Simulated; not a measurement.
# CrSe2LiGe2Hf2S2, a composed functional: a self-consistent calculation at fixed positions

Program: an electronic-structure code (development build), plane waves with its own PAW datasets. The cell is a stack of two films. It was generated, and needn't be a real material.

## Input

Lengths are in Å, energies in eV and positions fractional. Keys for the starting density, mixing and convergence are left out.

```yaml
crystal:
  lattice:
    - [3.668859, 0.004023, 0.027648]
    - [-0.007926, -7.161841, -0.073779]
    - [0.055835, 0.07562, 7.368441]
  atoms:
    - { symbol: Cr, position: [0.636893, 0.317804, 0.061343] }
    - { symbol: Se, position: [0.108175, 0.545818, 0.185208] }
    - { symbol: Se, position: [0.604057, 0.082134, 0.318819] }
    - { symbol: Li, position: [0.620239, 0.812422, 0.070369] }
    - { symbol: Ge, position: [0.345818, 0.805154, 0.523284] }
    - { symbol: Ge, position: [0.84376, 0.815862, 0.813965] }
    - { symbol: Hf, position: [0.371816, 0.086266, 0.797928] }
    - { symbol: Hf, position: [0.84235, 0.53365, 0.526499] }
    - { symbol: S, position: [0.398288, 0.42271, 0.808814] }
    - { symbol: S, position: [0.855575, 0.18497, 0.536609] }
kpoints:
  mp_grid: { grid: [5, 3, 3], shift: [0.0, 0.5, 0.0] }
magnetization:
  spin_polarized: false
scf:
  occupations: { method: methfessel_paxton, width: 0.0136 }
  lower_state_search: "off"
hamiltonian:
  pseudopotentials: { kind: paw }
  xc: { exchange: rpbe, correlation: lda }
basis:
  ecutwfc: 420
```

## Result

- Free energy: -56793.9117 eV per cell, -5679.3912 eV per atom (its zero depends on the PAW datasets)
- Energy extrapolated to zero smearing: -56793.9117 eV per cell
- Valence electrons: 141
- k-points at the start of the run: 23
- Spin: not polarised

Electrons near each atom are the smooth valence density's integral over a sphere (radii in Å: Cr 1.40, Se 1.40, Li 1.40, Ge 1.40, Hf 1.40, S 1.32). The spheres may overlap, only waves up to 11 Å⁻¹ are summed, and the values aren't ionic charges.

| Atom | Electrons |
|---|---|
| Cr 1 | 13.36 |
| Se 2 | 15.16 |
| Se 3 | 15.45 |
| Li 4 | 3.03 |
| Ge 5 | 13.07 |
| Ge 6 | 13.15 |
| Hf 7 | 24.12 |
| Hf 8 | 23.98 |
| S 9 | 5.59 |
| S 10 | 5.85 |

Long-wave Fourier components of the smooth valence density, as its integral over the cell times exp(-iG·r), in electrons:

| h k l | d, Å | Re | Im |
|---|---|---|---|
| 0 0 1 | 7.367 | -13.3 | 13.7 |
| 0 1 0 | 7.161 | -1.44 | -2.83 |
| 0 1 -1 | 5.188 | 12.2 | -34.6 |
| 0 1 1 | 5.083 | 3.02 | 3.66 |
| 0 0 2 | 3.683 | -1.81 | 1.66 |
| 1 0 0 | 3.668 | -12.2 | 12.1 |
| 0 2 0 | 3.580 | 18.7 | -17.7 |
| 1 0 1 | 3.304 | -0.82 | -13.1 |
| 0 1 -2 | 3.303 | -32.0 | -23.6 |
| 1 -1 0 | 3.268 | -34.3 | -32.3 |
| 1 0 -1 | 3.264 | -16.1 | -2.80 |
| 1 1 0 | 3.262 | -29.4 | 6.92 |
| 0 1 2 | 3.248 | -23.5 | 41.0 |
| 0 2 -1 | 3.247 | -7.68 | 18.5 |

This state isn't known to be the ground state.
